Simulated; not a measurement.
# Sb12Co4, a composed functional: a self-consistent calculation at fixed positions

Program: an electronic-structure code (development build), plane waves with its own PAW datasets. The cell is strained, with displaced atoms. It was generated, and needn't be a real material.

## Input

Lengths are in Å, energies in eV and positions fractional. Keys for the starting density, mixing and convergence are left out.

```yaml
crystal:
  lattice:
    - [-4.408724, 4.429172, 4.648273]
    - [4.509275, -4.363945, 4.683596]
    - [4.654547, 4.609768, -4.583046]
  atoms:
    - { symbol: Sb, position: [0.474574, 0.331128, 0.15441] }
    - { symbol: Sb, position: [0.187287, 0.341824, 0.847701] }
    - { symbol: Sb, position: [0.494096, 0.680106, 0.851898] }
    - { symbol: Sb, position: [0.80748, 0.680514, 0.139178] }
    - { symbol: Sb, position: [0.177997, 0.495914, 0.351113] }
    - { symbol: Sb, position: [0.82766, 0.16251, 0.334884] }
    - { symbol: Sb, position: [0.872815, 0.519875, 0.676675] }
    - { symbol: Sb, position: [0.160767, 0.837704, 0.669385] }
    - { symbol: Sb, position: [0.295315, 0.126025, 0.455871] }
    - { symbol: Sb, position: [0.327593, 0.846921, 0.178895] }
    - { symbol: Sb, position: [0.703175, 0.850839, 0.526833] }
    - { symbol: Sb, position: [0.679352, 0.164343, 0.847695] }
    - { symbol: Co, position: [0.514796, 0.484372, 0.499032] }
    - { symbol: Co, position: [0.021858, 0.013772, 0.515495] }
    - { symbol: Co, position: [0.497337, 0.999171, 0.001763] }
    - { symbol: Co, position: [0.003998, 0.481854, 0.99363] }
kpoints:
  mp_grid: { grid: [3, 3, 3], shift: [0.0, 0.0, 0.5] }
magnetization:
  spin_polarized: false
scf:
  occupations: { method: fermi_dirac }
  lower_state_search: "off"
hamiltonian:
  pseudopotentials: { kind: paw }
  xc:
    exchange: { pbe: { weight: 1.0, kappa: 0.767, mu: 0.2581 } }
    correlation: pbe
basis:
  ecutwfc: 420
```

## Result

- Free energy: -98755.8038 eV per cell, -6172.2377 eV per atom (its zero depends on the PAW datasets)
- Energy extrapolated to zero smearing: -98755.7468 eV per cell
- Valence electrons: 248
- k-points at the start of the run: 14
- Spin: not polarised

Electrons near each atom are the smooth valence density's integral over a sphere (radii in Å: Sb 1.40, Co 1.39). The spheres may overlap, only waves up to 11 Å⁻¹ are summed, and the values aren't ionic charges.

| Atom | Electrons |
|---|---|
| Sb 1 | 13.16 |
| Sb 2 | 13.23 |
| Sb 3 | 13.20 |
| Sb 4 | 13.08 |
| Sb 5 | 13.07 |
| Sb 6 | 13.11 |
| Sb 7 | 13.15 |
| Sb 8 | 13.18 |
| Sb 9 | 13.20 |
| Sb 10 | 13.14 |
| Sb 11 | 13.06 |
| Sb 12 | 13.08 |
| Co 13 | 16.80 |
| Co 14 | 17.23 |
| Co 15 | 17.07 |
| Co 16 | 16.89 |

Long-wave Fourier components of the smooth valence density, as the integral over the cell of the density times exp(-iG·r), in electrons:

| h k l | d, Å | Re | Im |
|---|---|---|---|
| 0 0 1 | 6.607 | -7.75 | 1.15 |
| 0 1 0 | 6.604 | -5.83 | -1.37 |
| 1 0 0 | 6.532 | -7.76 | -5.45 |
| 1 0 -1 | 6.465 | -15.9 | -5.50 |
| 0 1 -1 | 6.445 | -9.88 | 2.98 |
| 1 -1 0 | 6.261 | -7.94 | 1.08 |
| 1 1 -1 | 4.665 | -56.6 | 2.29 |
| 1 -1 -1 | 4.576 | -53.3 | 8.82 |
| 1 -1 1 | 4.514 | -57.7 | 1.89 |
| 1 1 0 | 3.857 | -13.4 | -1.59 |
| 0 1 1 | 3.846 | -19.5 | -2.87 |
| 1 0 1 | 3.813 | -22.0 | 9.95 |
| 1 0 -2 | 3.774 | -16.5 | 7.49 |
| 1 1 -2 | 3.767 | -12.9 | -3.97 |

This state isn't known to be the ground state. Spin polarisation was switched off, and a magnetic state may lie much lower.
